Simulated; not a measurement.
# Pd6Mn2, PBE: a self-consistent calculation at fixed positions

Program: an electronic-structure code (development build), plane waves with its own PAW datasets. The cell is strained, with displaced atoms. It was generated, and needn't be a real material.

## Input

Lengths are in Å, energies in eV and positions fractional. Keys for the starting density, mixing and convergence are left out.

```yaml
crystal:
  lattice:
    - [-0.036131, 3.875603, -0.049345]
    - [3.933741, -0.036131, 0.090293]
    - [1.770018, 2.017443, -7.56705]
  atoms:
    - { symbol: Pd, position: [0.742235, 0.245205, 0.474546] }
    - { symbol: Pd, position: [0.269326, 0.724578, 0.53632] }
    - { symbol: Pd, position: [0.502639, 0.041947, 0.004864] }
    - { symbol: Pd, position: [0.988164, 0.53202, 0.970232] }
    - { symbol: Pd, position: [0.323983, 0.329296, 0.242818] }
    - { symbol: Pd, position: [0.590388, 0.635461, 0.753626] }
    - { symbol: Mn, position: [0.105101, 0.211219, 0.74763] }
    - { symbol: Mn, position: [0.874331, 0.896281, 0.246624] }
kpoints:
  mp_grid: { grid: [5, 5, 3], shift: [0.5, 0.0, 0.0] }
magnetization:
  spin_polarized: false
scf:
  occupations: { method: fermi_dirac }
  lower_state_search: "off"
hamiltonian:
  pseudopotentials: { kind: paw }
  xc: pbe
basis:
  ecutwfc: 420
```

## Result

- Free energy: -49631.2008 eV per cell, -6203.9001 eV per atom (its zero depends on the PAW datasets)
- Energy extrapolated to zero smearing: -49630.9176 eV per cell
- Valence electrons: 138
- k-points at the start of the run: 38
- Spin: not polarised

Electrons near each atom are the smooth valence density's integral over a sphere (radii in Å: Pd 1.40, Mn 1.40). The spheres may overlap, only waves up to 11 Å⁻¹ are summed, and the values aren't ionic charges.

| Atom | Electrons |
|---|---|
| Pd 1 | 17.44 |
| Pd 2 | 17.55 |
| Pd 3 | 17.52 |
| Pd 4 | 17.54 |
| Pd 5 | 17.52 |
| Pd 6 | 17.63 |
| Mn 7 | 14.73 |
| Mn 8 | 14.47 |

Long-wave Fourier components of the smooth valence density, as its integral over the cell times exp(-iG·r), in electrons:

| h k l | d, Å | Re | Im |
|---|---|---|---|
| 0 0 1 | 7.580 | 1.57 | 3.72 |
| 0 1 0 | 3.848 | -5.27 | -7.05 |
| 0 0 2 | 3.790 | 0.71 | 0.97 |
| 1 0 1 | 3.776 | 2.62 | -0.83 |
| 0 1 1 | 3.762 | -7.97 | -12.9 |
| 1 0 0 | 3.731 | -2.28 | -2.36 |
| 0 1 -1 | 3.174 | 9.32 | 10.8 |
| 1 0 2 | 3.112 | -13.6 | 9.94 |
| 1 0 -1 | 3.038 | -0.11 | 2.17 |
| 0 1 2 | 3.035 | 8.16 | -0.58 |
| 1 -1 0 | 2.784 | -3.57 | 8.12 |
| 1 1 1 | 2.735 | -4.09 | 5.12 |
| 1 -1 1 | 2.657 | -6.55 | -12.5 |
| 1 1 0 | 2.585 | -6.41 | 4.31 |

This state isn't known to be the ground state.
